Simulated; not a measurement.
# P2Tl2O8, PBE: a self-consistent calculation at fixed positions

Program: an electronic-structure code (development build), plane waves with its own PAW datasets. The cell is strained, with displaced atoms. It was generated, and needn't be a real material.

## Input

Lengths are in Å, energies in eV and positions fractional. Keys for the starting density, mixing and convergence are left out.

```yaml
crystal:
  lattice:
    - [2.562701, 3.876947, 0.088306]
    - [2.631674, -3.923403, 0.119051]
    - [-0.271774, 0.027141, -7.092143]
  atoms:
    - { symbol: P, position: [0.364577, 0.595321, 0.757705] }
    - { symbol: P, position: [0.648523, 0.358506, 0.25954] }
    - { symbol: Tl, position: [0.008743, 0.991927, 0.992815] }
    - { symbol: Tl, position: [0.993604, 0.981539, 0.504382] }
    - { symbol: O, position: [0.709647, 0.77493, 0.731301] }
    - { symbol: O, position: [0.30473, 0.238393, 0.26162] }
    - { symbol: O, position: [0.779722, 0.726039, 0.286448] }
    - { symbol: O, position: [0.212137, 0.26943, 0.741522] }
    - { symbol: O, position: [0.244622, 0.764464, 0.927578] }
    - { symbol: O, position: [0.743729, 0.247149, 0.426946] }
    - { symbol: O, position: [0.773911, 0.235706, 0.059119] }
    - { symbol: O, position: [0.23199, 0.742618, 0.552842] }
kpoints:
  mp_grid: { grid: [4, 4, 3], shift: [0.0, 0.5, 0.0] }
magnetization:
  spin_polarized: false
scf:
  occupations: { method: fermi_dirac }
  lower_state_search: "off"
hamiltonian:
  pseudopotentials: { kind: paw }
  xc: pbe
basis:
  ecutwfc: 420
```

## Result

- Free energy: -28931.3524 eV per cell, -2410.9460 eV per atom (its zero depends on the PAW datasets)
- Energy extrapolated to zero smearing: -28931.3523 eV per cell
- Valence electrons: 84
- k-points at the start of the run: 24
- Spin: not polarised

Electrons near each atom are the smooth valence density's integral over a sphere (radii in Å: P 1.39, Tl 1.40, O 0.95). The spheres may overlap, only waves up to 11 Å⁻¹ are summed, and the values aren't ionic charges.

| Atom | Electrons |
|---|---|
| P 1 | 8.95 |
| P 2 | 9.59 |
| Tl 3 | 11.81 |
| Tl 4 | 12.03 |
| O 5 | 5.96 |
| O 6 | 5.97 |
| O 7 | 5.95 |
| O 8 | 6.08 |
| O 9 | 5.91 |
| O 10 | 6.03 |
| O 11 | 5.81 |
| O 12 | 5.78 |

Long-wave Fourier components of the smooth valence density, as its integral over the cell times exp(-iG·r), in electrons:

| h k l | d, Å | Re | Im |
|---|---|---|---|
| 0 0 1 | 7.075 | -2.94 | 0.59 |
| 0 1 0 | 4.351 | 14.9 | 0.94 |
| 1 0 0 | 4.282 | 15.2 | 0.14 |
| 1 -1 0 | 3.900 | 15.1 | -1.29 |
| 0 1 -1 | 3.826 | 12.4 | -2.55 |
| 1 0 -1 | 3.766 | -11.0 | -2.99 |
| 0 1 1 | 3.597 | -9.67 | -1.20 |
| 1 0 1 | 3.569 | 11.6 | -0.39 |
| 0 0 2 | 3.538 | 6.32 | 3.40 |
| 1 -1 1 | 3.425 | -11.9 | 2.56 |
| 1 -1 -1 | 3.406 | 8.16 | -0.30 |
| 0 1 -2 | 2.843 | 16.2 | 2.27 |
| 1 0 -2 | 2.813 | 16.7 | 0.41 |
| 0 1 2 | 2.656 | 13.4 | 1.86 |

This state isn't known to be the ground state.
